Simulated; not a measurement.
# SnF2N2H4CaMg2Bi2, PBE: a self-consistent calculation at fixed positions

Program: an electronic-structure code (development build), plane waves with its own PAW datasets. The cell is a stack of two films. It was generated, and needn't be a real material.

## Input

Lengths are in Å, energies in eV and positions fractional. Keys for the starting density, mixing and convergence are left out.

```yaml
crystal:
  lattice:
    - [4.004853, -0.023053, 0.012699]
    - [-1.975122, -4.759305, 0.020592]
    - [0.040537, -0.072612, 12.682251]
  atoms:
    - { symbol: Sn, position: [0.530058, 0.293979, 0.131753] }
    - { symbol: F, position: [0.721051, 0.606395, 0.04039] }
    - { symbol: F, position: [0.413277, 0.008777, 0.210971] }
    - { symbol: "N", position: [0.998902, 0.186249, 0.035313] }
    - { symbol: "N", position: [0.128862, 0.482257, 0.20691] }
    - { symbol: H, position: [0.852071, 0.930976, 0.317433] }
    - { symbol: H, position: [0.164126, 0.442468, 0.276381] }
    - { symbol: H, position: [0.842931, 0.962185, 0.04477] }
    - { symbol: H, position: [0.222634, 0.656674, 0.195556] }
    - { symbol: Ca, position: [0.642107, 0.95989, 0.786825] }
    - { symbol: Mg, position: [0.282625, 0.307198, 0.563807] }
    - { symbol: Mg, position: [0.941319, 0.618049, 0.397153] }
    - { symbol: Bi, position: [0.256027, 0.295501, 0.949026] }
    - { symbol: Bi, position: [0.913414, 0.611622, 0.638755] }
kpoints:
  mp_grid: { grid: [5, 4, 2], shift: [0.5, 0.0, 0.0] }
magnetization:
  spin_polarized: false
scf:
  occupations: { method: fermi_dirac }
  lower_state_search: "off"
hamiltonian:
  pseudopotentials: { kind: paw }
  xc: pbe
basis:
  ecutwfc: 420
```

## Result

- Free energy: -38910.9716 eV per cell, -2779.3551 eV per atom (its zero depends on the PAW datasets)
- Energy extrapolated to zero smearing: -38910.8791 eV per cell
- Valence electrons: 102
- k-points at the start of the run: 22
- Spin: not polarised

Electrons near each atom are the smooth valence density's integral over a sphere (radii in Å: Sn 1.40, F 0.96, N 1.02, H 0.66, Ca 1.40, Mg 1.40, Bi 1.40). The spheres may overlap, only waves up to 11 Å⁻¹ are summed, and the values aren't ionic charges.

| Atom | Electrons |
|---|---|
| Sn 1 | 13.39 |
| F 2 | 6.81 |
| F 3 | 6.91 |
| N 4 | 6.27 |
| N 5 | 5.53 |
| H 6 | 0.57 |
| H 7 | 1.17 |
| H 8 | 0.84 |
| H 9 | 1.38 |
| Ca 10 | 8.40 |
| Mg 11 | 8.96 |
| Mg 12 | 8.74 |
| Bi 13 | 14.65 |
| Bi 14 | 13.07 |

Long-wave Fourier components of the smooth valence density, as its integral over the cell times exp(-iG·r), in electrons:

| h k l | d, Å | Re | Im |
|---|---|---|---|
| 0 0 1 | 12.681 | 14.0 | -4.35 |
| 0 0 2 | 6.341 | 6.84 | -21.7 |
| 0 1 0 | 4.770 | -17.6 | -14.1 |
| 0 1 1 | 4.482 | 2.25 | -15.5 |
| 0 1 -1 | 4.448 | 12.2 | -21.2 |
| 0 0 3 | 4.227 | 4.19 | 3.80 |
| 0 1 2 | 3.833 | -21.8 | -3.78 |
| 0 1 -2 | 3.792 | -5.33 | -21.6 |
| 1 0 0 | 3.708 | 2.03 | -2.63 |
| 1 -1 0 | 3.678 | 7.69 | -14.5 |
| 1 0 1 | 3.568 | -18.6 | 3.68 |
| 1 0 -1 | 3.549 | -10.1 | -5.34 |
| 1 -1 1 | 3.533 | 0.15 | 14.9 |
| 1 -1 -1 | 3.531 | 19.5 | -0.54 |

This state isn't known to be the ground state.
